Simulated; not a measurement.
# Ti2Cl2O2, a composed functional: a self-consistent calculation at fixed positions

Program: an electronic-structure code (development build), plane waves with its own PAW datasets. The cell is strained, with displaced atoms. It was generated, and needn't be a real material.

## Input

Lengths are in Å, energies in eV and positions fractional. Keys for the starting density, mixing and convergence are left out.

```yaml
crystal:
  lattice:
    - [3.827841, -0.04129, 0.004287]
    - [-0.036824, 3.30457, 0.017993]
    - [0.009084, 0.042747, 7.787535]
  atoms:
    - { symbol: Ti, position: [0.950372, 0.508761, 0.137069] }
    - { symbol: Ti, position: [0.521062, 0.978117, 0.891392] }
    - { symbol: Cl, position: [0.00125, 0.997182, 0.345056] }
    - { symbol: Cl, position: [0.530452, 0.515903, 0.679456] }
    - { symbol: O, position: [0.979049, 0.952098, 0.906398] }
    - { symbol: O, position: [0.519339, 0.5158, 0.0838] }
kpoints:
  mp_grid: { grid: [5, 5, 3], shift: [0.5, 0.0, 0.0] }
magnetization:
  spin_polarized: false
scf:
  occupations: { method: fermi_dirac }
  lower_state_search: "off"
hamiltonian:
  pseudopotentials: { kind: paw }
  xc: { exchange: r2scan, correlation: pbesol }
basis:
  ecutwfc: 500
```

## Result

- Free energy: -8337.9839 eV per cell, -1389.6640 eV per atom (its zero depends on the PAW datasets)
- Energy extrapolated to zero smearing: -8337.9280 eV per cell
- Valence electrons: 50
- k-points at the start of the run: 38
- Spin: not polarised

Electrons near each atom are the smooth valence density's integral over a sphere (radii in Å: Ti 1.40, Cl 1.28, O 0.95). The spheres may overlap, only waves up to 11 Å⁻¹ are summed, and the values aren't ionic charges.

| Atom | Electrons |
|---|---|
| Ti 1 | 11.72 |
| Ti 2 | 11.68 |
| Cl 3 | 6.36 |
| Cl 4 | 6.36 |
| O 5 | 5.80 |
| O 6 | 5.87 |

Long-wave Fourier components of the smooth valence density, as its integral over the cell times exp(-iG·r), in electrons:

| h k l | d, Å | Re | Im |
|---|---|---|---|
| 0 0 1 | 7.787 | 18.9 | -0.57 |
| 0 0 2 | 3.894 | 0.15 | 0.89 |
| 1 0 0 | 3.827 | -0.19 | 5.92 |
| 1 0 1 | 3.438 | -1.50 | -9.54 |
| 1 0 -1 | 3.431 | -2.30 | 15.9 |
| 0 1 0 | 3.304 | -0.21 | 3.89 |
| 0 1 1 | 3.054 | -1.04 | 10.9 |
| 0 1 -1 | 3.030 | 1.22 | -6.11 |
| 1 0 2 | 2.733 | -0.49 | -0.26 |
| 1 0 -2 | 2.726 | -3.62 | 0.27 |
| 0 0 3 | 2.596 | -3.80 | 0.92 |
| 0 1 2 | 2.533 | 1.31 | 24.2 |
| 1 -1 0 | 2.529 | 1.27 | -1.63 |
| 0 1 -2 | 2.506 | 3.46 | -22.8 |

This state isn't known to be the ground state.
